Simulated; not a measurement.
# Se5SBa2Ag2Er2, PBE +U: a self-consistent calculation at fixed positions

Program: an electronic-structure code (development build), plane waves with its own PAW datasets. The cell is a crystal's, with a point defect. It was generated, and needn't be a real material.

## Input

Lengths are in Å, energies in eV and positions fractional. Keys for the starting density, mixing and convergence are left out.

```yaml
crystal:
  lattice:
    - [-0.130677, 4.170749, -0.038362]
    - [9.003395, -2.36763, 0.079338]
    - [1.950105, 0.015765, -8.454995]
  atoms:
    - { symbol: Se, position: [0.471812, 0.994913, 0.505064] }
    - { symbol: S, position: [0.658295, 0.349176, 0.697946] }
    - { symbol: Se, position: [0.325966, 0.652937, 0.299525] }
    - { symbol: Se, position: [0.009904, 0.997488, 0.006256] }
    - { symbol: Se, position: [0.308807, 0.6531, 0.870809] }
    - { symbol: Se, position: [0.67476, 0.343693, 0.130468] }
    - { symbol: Ba, position: [0.115504, 0.267538, 0.43057] }
    - { symbol: Ba, position: [0.845043, 0.719803, 0.583231] }
    - { symbol: Ag, position: [0.516332, 0.031416, 0.799454] }
    - { symbol: Ag, position: [0.480829, 0.966564, 0.199437] }
    - { symbol: Er, position: [0.137373, 0.323714, 0.930992], spin: 3.0 }
    - { symbol: Er, position: [0.856815, 0.685364, 0.082658], spin: -3.0 }
kpoints:
  mp_grid: { grid: [5, 2, 2], shift: [0.5, 0.0, 0.5] }
magnetization:
  spin_polarized: true
scf:
  occupations: { method: fermi_dirac }
hamiltonian:
  pseudopotentials: { kind: paw }
  xc: pbe
  hubbard:
    sites: [{ species: Er, l: f, u_eff: 6.01 }]
    projectors: all-electron-ortho-atomic
basis:
  ecutwfc: 420
```

## Result

- Free energy: -79518.2015 eV per cell, -6626.5168 eV per atom (its zero depends on the PAW datasets)
- Energy extrapolated to zero smearing: -79518.1952 eV per cell
- Valence electrons: 188
- k-points at the start of the run: 10
- Spin: collinear
- Total spin moment of the cell: about 0.0 μB

Electrons near each atom are the smooth valence density's integral over a sphere (radii in Å: Se 1.40, S 1.32, Ba 1.40, Ag 1.40, Er 1.40). The spheres may overlap, only waves up to 11 Å⁻¹ are summed, and the values aren't ionic charges. The spin moments are the program's own, from other spheres that don't overlap.

| Atom | Electrons | Spin moment, μB |
|---|---|---|
| Se 1 | 15.13 | 0.00 |
| S 2 | 5.30 | 0.00 |
| Se 3 | 15.15 | 0.01 |
| Se 4 | 15.19 | 0.00 |
| Se 5 | 15.17 | 0.00 |
| Se 6 | 15.18 | 0.00 |
| Ba 7 | 7.38 | 0.00 |
| Ba 8 | 7.39 | 0.00 |
| Ag 9 | 17.99 | 0.00 |
| Ag 10 | 18.03 | 0.00 |
| Er 11 | 19.76 | 2.96 |
| Er 12 | 19.81 | -2.97 |

Long-wave Fourier components of the smooth valence density, as its integral over the cell times exp(-iG·r), in electrons:

| h k l | d, Å | Re | Im |
|---|---|---|---|
| 0 1 0 | 8.709 | 16.7 | 9.18 |
| 0 0 1 | 8.467 | 46.7 | -10.3 |
| 0 1 1 | 6.868 | 3.63 | 2.38 |
| 0 1 -1 | 5.499 | -23.3 | -7.11 |
| 0 2 0 | 4.354 | 6.08 | -6.59 |
| 0 2 1 | 4.271 | -2.92 | 9.13 |
| 0 0 2 | 4.234 | 12.1 | 0.82 |
| 0 1 2 | 4.184 | 9.42 | -12.8 |
| 1 -1 0 | 4.111 | -29.6 | 5.43 |
| 1 0 0 | 3.991 | -19.9 | -10.7 |
| 1 -1 -1 | 3.748 | 25.1 | -3.31 |
| 1 0 1 | 3.708 | 32.0 | 5.30 |
| 1 -1 1 | 3.650 | 6.68 | 0.87 |
| 0 2 -1 | 3.568 | -10.2 | -0.49 |

This state isn't known to be the ground state. An open f shell has many self-consistent states, and a run often ends in a higher one.
